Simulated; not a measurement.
# Be2Fe2F6, r2SCAN: a self-consistent calculation at fixed positions

Program: an electronic-structure code (development build), plane waves with its own PAW datasets. The cell is a slab in vacuum. It was generated, and needn't be a real material.

## Input

Lengths are in Å, energies in eV and positions fractional. Keys for the starting density, mixing and convergence are left out.

```yaml
crystal:
  lattice:
    - [7.149418, 0.0, 0.0]
    - [0.027254, 2.933536, 0.0]
    - [0.0, 0.0, 14.623496]
  atoms:
    - { symbol: Be, position: [0.738344, 0.952425, 0.13976] }
    - { symbol: Be, position: [0.241935, 0.442647, 0.127913] }
    - { symbol: Fe, position: [0.990018, 0.450779, 0.2948], spin: 4.0 }
    - { symbol: Fe, position: [0.508294, 0.426612, 0.3011], spin: -4.0 }
    - { symbol: F, position: [0.750196, 0.455537, 0.245013] }
    - { symbol: F, position: [0.247391, 0.945794, 0.028604] }
    - { symbol: F, position: [0.05567, 0.970781, 0.217612] }
    - { symbol: F, position: [0.549144, 0.466473, 0.061242] }
    - { symbol: F, position: [0.94021, 0.4504, 0.05786] }
    - { symbol: F, position: [0.444791, 0.985629, 0.216165] }
kpoints:
  mp_grid: { grid: [3, 6, 1], shift: [0.0, 0.5, 0.0] }
magnetization:
  spin_polarized: true
scf:
  occupations: { method: fermi_dirac }
hamiltonian:
  pseudopotentials: { kind: paw }
  xc: r2scan
basis:
  ecutwfc: 500
```

## Result

- Free energy: -14009.9051 eV per cell, -1400.9905 eV per atom (its zero depends on the PAW datasets)
- Energy extrapolated to zero smearing: -14009.8619 eV per cell
- Valence electrons: 78
- k-points at the start of the run: 9
- Spin: collinear
- Total spin moment of the cell: about 0.1 μB

Electrons near each atom are the smooth valence density's integral over a sphere (radii in Å: Be 1.31, Fe 1.40, F 0.96). The spheres may overlap, only waves up to 11 Å⁻¹ are summed, and the values aren't ionic charges. The spin moments are the program's own, from other spheres that don't overlap.

| Atom | Electrons | Spin moment, μB |
|---|---|---|
| Be 1 | 0.93 | 0.00 |
| Be 2 | 1.00 | 0.00 |
| Fe 3 | 15.79 | 2.97 |
| Fe 4 | 15.57 | -2.98 |
| F 5 | 6.82 | 0.01 |
| F 6 | 6.59 | 0.00 |
| F 7 | 6.79 | 0.08 |
| F 8 | 6.59 | 0.00 |
| F 9 | 6.57 | 0.01 |
| F 10 | 6.77 | -0.07 |

Long-wave Fourier components of the smooth valence density, as its integral over the cell times exp(-iG·r), in electrons:

| h k l | d, Å | Re | Im |
|---|---|---|---|
| 0 0 1 | 14.623 | 16.2 | -59.2 |
| 0 0 2 | 7.312 | -27.1 | -3.30 |
| 1 0 0 | 7.149 | -0.10 | 1.50 |
| 1 0 1 | 6.423 | 4.74 | -3.65 |
| 1 0 -1 | 6.423 | -3.72 | -3.72 |
| 1 0 2 | 5.112 | -2.03 | -7.24 |
| 1 0 -2 | 5.112 | 1.11 | -6.16 |
| 0 0 3 | 4.875 | 23.4 | 17.5 |
| 1 0 3 | 4.027 | -3.59 | 0.92 |
| 1 0 -3 | 4.027 | 2.69 | -2.12 |
| 0 0 4 | 3.656 | 27.0 | -29.6 |
| 2 0 0 | 3.575 | 30.1 | 0.54 |
| 2 0 1 | 3.472 | -3.07 | -27.4 |
| 2 0 -1 | 3.472 | -3.61 | 28.1 |

This state isn't known to be the ground state.
